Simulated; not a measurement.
# Pb2Na2Sb2, a composed functional: a self-consistent calculation at fixed positions

Program: an electronic-structure code (development build), plane waves with its own PAW datasets. The cell is a known structure type with other elements put in, at an estimated volume. It was generated, and needn't be a real material.

## Input

Lengths are in Å, energies in eV and positions fractional. Keys for the starting density, mixing and convergence are left out.

```yaml
crystal:
  lattice:
    - [4.847643, 0.0, 0.0]
    - [0.0, 4.847643, 0.0]
    - [0.0, 0.0, 8.177668]
  atoms:
    - { symbol: Pb, position: [0.75, 0.25, 0.5] }
    - { symbol: Pb, position: [0.25, 0.75, 0.5] }
    - { symbol: Na, position: [0.25, 0.25, 0.153] }
    - { symbol: Na, position: [0.75, 0.75, 0.847] }
    - { symbol: Sb, position: [0.25, 0.25, 0.721] }
    - { symbol: Sb, position: [0.75, 0.75, 0.279] }
kpoints:
  mp_grid: { grid: [2, 2, 1], shift: [0, 0, 0] }
magnetization:
  spin_polarized: false
scf:
  occupations: { method: fermi_dirac }
hamiltonian:
  pseudopotentials: { kind: paw }
  xc:
    exchange: pbe
    correlation: pbe
    exx: { coeff: 0.164, omega: 0.166 }
basis:
  ecutwfc: 420
```

## Result

The hybrid ran on the mesh above. Its free energy and density were then corrected to a 4×4×3 mesh, by adding the change that a PBE run showed between the two meshes.

- Free energy: -39765.5378 eV per cell, -6627.5896 eV per atom (its zero depends on the PAW datasets)
- Valence electrons: 76
- k-points at the start of the run: 3
- Spin: not polarised

Electrons near each atom are the smooth valence density's integral over a sphere (radii in Å: Pb 1.40, Na 1.40, Sb 1.40). The spheres may overlap, only waves up to 11 Å⁻¹ are summed, and the values aren't ionic charges.

| Atom | Electrons |
|---|---|
| Pb 1 | 12.09 |
| Pb 2 | 12.09 |
| Na 3 | 8.17 |
| Na 4 | 8.17 |
| Sb 5 | 13.13 |
| Sb 6 | 13.13 |

Long-wave Fourier components of the smooth valence density, as its integral over the cell times exp(-iG·r), in electrons:

| h k l | d, Å | Re | Im |
|---|---|---|---|
| 0 0 1 | 8.178 | -20.6 | 0.00 |
| 0 1 1 | 4.170 | 9.84 | 0.00 |
| 0 1 -1 | 4.170 | -9.84 | 0.00 |
| 1 0 1 | 4.170 | 9.84 | 0.00 |
| 1 0 -1 | 4.170 | -9.84 | 0.00 |
| 0 0 2 | 4.089 | -6.42 | 0.00 |
| 1 1 0 | 3.428 | -16.6 | 0.00 |
| 1 -1 0 | 3.428 | 16.6 | 0.00 |
| 1 1 1 | 3.161 | -20.2 | 0.00 |
| 1 1 -1 | 3.161 | -20.2 | 0.00 |
| 1 -1 1 | 3.161 | 20.2 | 0.00 |
| 1 -1 -1 | 3.161 | 20.2 | 0.00 |
| 0 1 2 | 3.126 | -19.2 | 0.00 |
| 0 1 -2 | 3.126 | 19.2 | 0.00 |

This state isn't known to be the ground state.
